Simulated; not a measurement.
# DyO3Mn, PBE +U with spin-orbit coupling: a self-consistent calculation at fixed positions

Program: an electronic-structure code (development build), plane waves with its own PAW datasets. The cell is a known structure type with other elements put in, at an estimated volume. It was generated, and needn't be a real material.

## Input

Lengths are in Å, energies in eV and positions fractional. Keys for the starting density, mixing and convergence are left out.

```yaml
crystal:
  lattice:
    - [3.81153, 0.0, 0.0]
    - [0.0, 3.81153, 0.0]
    - [0.0, 0.0, 3.81153]
  atoms:
    - { symbol: Dy, position: [0.0, 0.0, 0.0], spin: 5, spin_axis: [1.0, 0.0, 0.0] }
    - { symbol: O, position: [0.5, 0.5, 0.0] }
    - { symbol: O, position: [0.0, 0.5, 0.5] }
    - { symbol: O, position: [0.5, 0.0, 0.5] }
    - { symbol: Mn, position: [0.5, 0.5, 0.5], spin: 4.5, spin_axis: [-0.5, 0.86602, 0.0] }
kpoints:
  mp_grid: { grid: [5, 5, 5], shift: [0.5, 0.5, 0.5] }
magnetization:
  noncollinear: true
  spin_orbit: true
scf:
  occupations: { method: methfessel_paxton, width: 0.0952 }
hamiltonian:
  pseudopotentials: { kind: paw_fr }
  xc: pbe
  hubbard:
    sites:
      - { species: Dy, l: f, u_eff: 4.25 }
      - { species: Mn, l: d, u_eff: 3.03 }
    projectors: all-electron-ortho-atomic
basis:
  ecutwfc: 420
```

## Result

- Free energy: -16221.0077 eV per cell, -3244.2015 eV per atom (its zero depends on the PAW datasets)
- Energy extrapolated to zero smearing: -16221.0066 eV per cell
- Valence electrons: 53
- k-points at the start of the run: 39
- Spin: spinor wavefunctions
- Total spin moment of the cell: about (5.4, 6.7, 0.0) μB

Electrons near each atom are the smooth valence density's integral over a sphere (radii in Å: Dy 1.40, O 0.95, Mn 1.40). The spheres may overlap, only waves up to 11 Å⁻¹ are summed, and the values aren't ionic charges. The spin moments are the program's own, under a smooth weight round each atom that overlaps its neighbours', so an atom can show some of a neighbour's spin and they needn't add up to the total.

| Atom | Electrons | Spin moment (x, y, z), μB |
|---|---|---|
| Dy 1 | 17.53 | 2.97, 3.49, 0.00 |
| O 2 | 5.75 | 0.25, 0.34, 0.00 |
| O 3 | 5.75 | 0.25, 0.34, 0.00 |
| O 4 | 5.75 | 0.25, 0.34, 0.00 |
| Mn 5 | 15.88 | 2.05, 2.76, 0.00 |

Eigenvalues of the Hubbard occupation matrices (spin and orbital together):

- Dy 1 4f: 0.00 0.01 0.01 0.01 0.16 1.00 1.00 1.00 1.00 1.00 1.00 1.00 1.00 1.00
- Mn 5 3d: 0.09 0.09 0.09 0.22 0.22 0.71 0.71 0.99 0.99 0.99

Long-wave Fourier components of the smooth valence density, as the integral over the cell of the density times exp(-iG·r), in electrons:

| h k l | d, Å | Re | Im |
|---|---|---|---|
| 0 0 1 | 3.812 | -2.23 | 0.00 |
| 0 1 0 | 3.812 | -2.23 | 0.00 |
| 1 0 0 | 3.812 | -2.23 | 0.00 |
| 0 1 1 | 2.695 | 16.9 | 0.00 |
| 0 1 -1 | 2.695 | 16.9 | 0.00 |
| 1 0 1 | 2.695 | 16.9 | 0.00 |
| 1 0 -1 | 2.695 | 16.9 | 0.00 |
| 1 1 0 | 2.695 | 16.9 | 0.00 |
| 1 -1 0 | 2.695 | 16.9 | 0.00 |
| 1 1 1 | 2.201 | 11.7 | 0.00 |
| 1 1 -1 | 2.201 | 11.7 | 0.00 |
| 1 -1 1 | 2.201 | 11.7 | 0.00 |
| 1 -1 -1 | 2.201 | 11.7 | 0.00 |
| 0 0 2 | 1.906 | 23.6 | 0.00 |

This state isn't known to be the ground state. An open f shell has many self-consistent states, and a run often ends in a higher one.
